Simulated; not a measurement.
# Co2Sb2S2, a composed functional: a self-consistent calculation at fixed positions

Program: an electronic-structure code (development build), plane waves with its own PAW datasets. The cell is strained, with displaced atoms. It was generated, and needn't be a real material.

## Input

Lengths are in Å, energies in eV and positions fractional. Keys for the starting density, mixing and convergence are left out.

```yaml
crystal:
  lattice:
    - [5.027203, 0.026642, -0.003147]
    - [0.031994, 5.901561, -0.015854]
    - [-0.00233, -0.009775, 3.671537]
  atoms:
    - { symbol: Co, position: [0.304442, 0.975919, 0.993215], spin: 3.0 }
    - { symbol: Co, position: [0.71082, 0.493512, 0.501753], spin: 3.0 }
    - { symbol: Sb, position: [0.047611, 0.369263, 0.029032], spin: 0.0 }
    - { symbol: Sb, position: [0.94518, 0.858106, 0.527638], spin: 0.0 }
    - { symbol: S, position: [0.467474, 0.63505, 0.963921], spin: 0.0 }
    - { symbol: S, position: [0.50555, 0.138438, 0.458209], spin: 0.0 }
kpoints:
  mp_grid: { grid: [4, 3, 5], shift: [0, 0, 0] }
magnetization:
  spin_polarized: true
scf:
  occupations: { method: methfessel_paxton, width: 0.0222 }
hamiltonian:
  pseudopotentials: { kind: paw }
  xc:
    exchange: hjs_pbesol
    correlation: pbesol
    exx: { coeff: 0.259, omega: 0.182 }
basis:
  ecutwfc: 420
```

## Result

- Free energy: -24852.2281 eV per cell, -4142.0380 eV per atom (its zero depends on the PAW datasets)
- Energy extrapolated to zero smearing: -24852.2281 eV per cell
- Valence electrons: 76
- k-points at the start of the run: 31
- Spin: collinear
- Total spin moment of the cell: about 2.5 μB

Electrons near each atom are the smooth valence density's integral over a sphere (radii in Å: Co 1.39, Sb 1.40, S 1.32). The spheres may overlap, only waves up to 11 Å⁻¹ are summed, and the values aren't ionic charges. The spin moments are the program's own, from other spheres that don't overlap.

| Atom | Electrons | Spin moment, μB |
|---|---|---|
| Co 1 | 16.91 | 1.98 |
| Co 2 | 16.98 | 1.08 |
| Sb 3 | 13.08 | -0.13 |
| Sb 4 | 13.09 | -0.10 |
| S 5 | 5.50 | -0.01 |
| S 6 | 5.42 | 0.05 |

Long-wave Fourier components of the smooth valence density, as its integral over the cell times exp(-iG·r), in electrons:

| h k l | d, Å | Re | Im |
|---|---|---|---|
| 0 1 0 | 5.901 | -1.01 | 2.21 |
| 1 0 0 | 5.027 | 5.25 | 0.27 |
| 1 1 0 | 3.847 | -3.70 | -21.9 |
| 1 -1 0 | 3.807 | 0.03 | -21.6 |
| 0 0 1 | 3.671 | -0.13 | 0.53 |
| 0 1 -1 | 3.125 | 13.8 | -8.68 |
| 0 1 1 | 3.110 | 6.84 | -5.43 |
| 1 0 -1 | 2.967 | -0.56 | -29.8 |
| 1 0 1 | 2.963 | -1.42 | -30.2 |
| 0 2 0 | 2.951 | 21.1 | 16.9 |
| 1 1 -1 | 2.662 | -11.3 | -16.6 |
| 1 1 1 | 2.650 | -12.7 | -11.8 |
| 1 -1 1 | 2.646 | -13.8 | 17.6 |
| 1 -1 -1 | 2.639 | -17.4 | 13.2 |

This state isn't known to be the ground state.
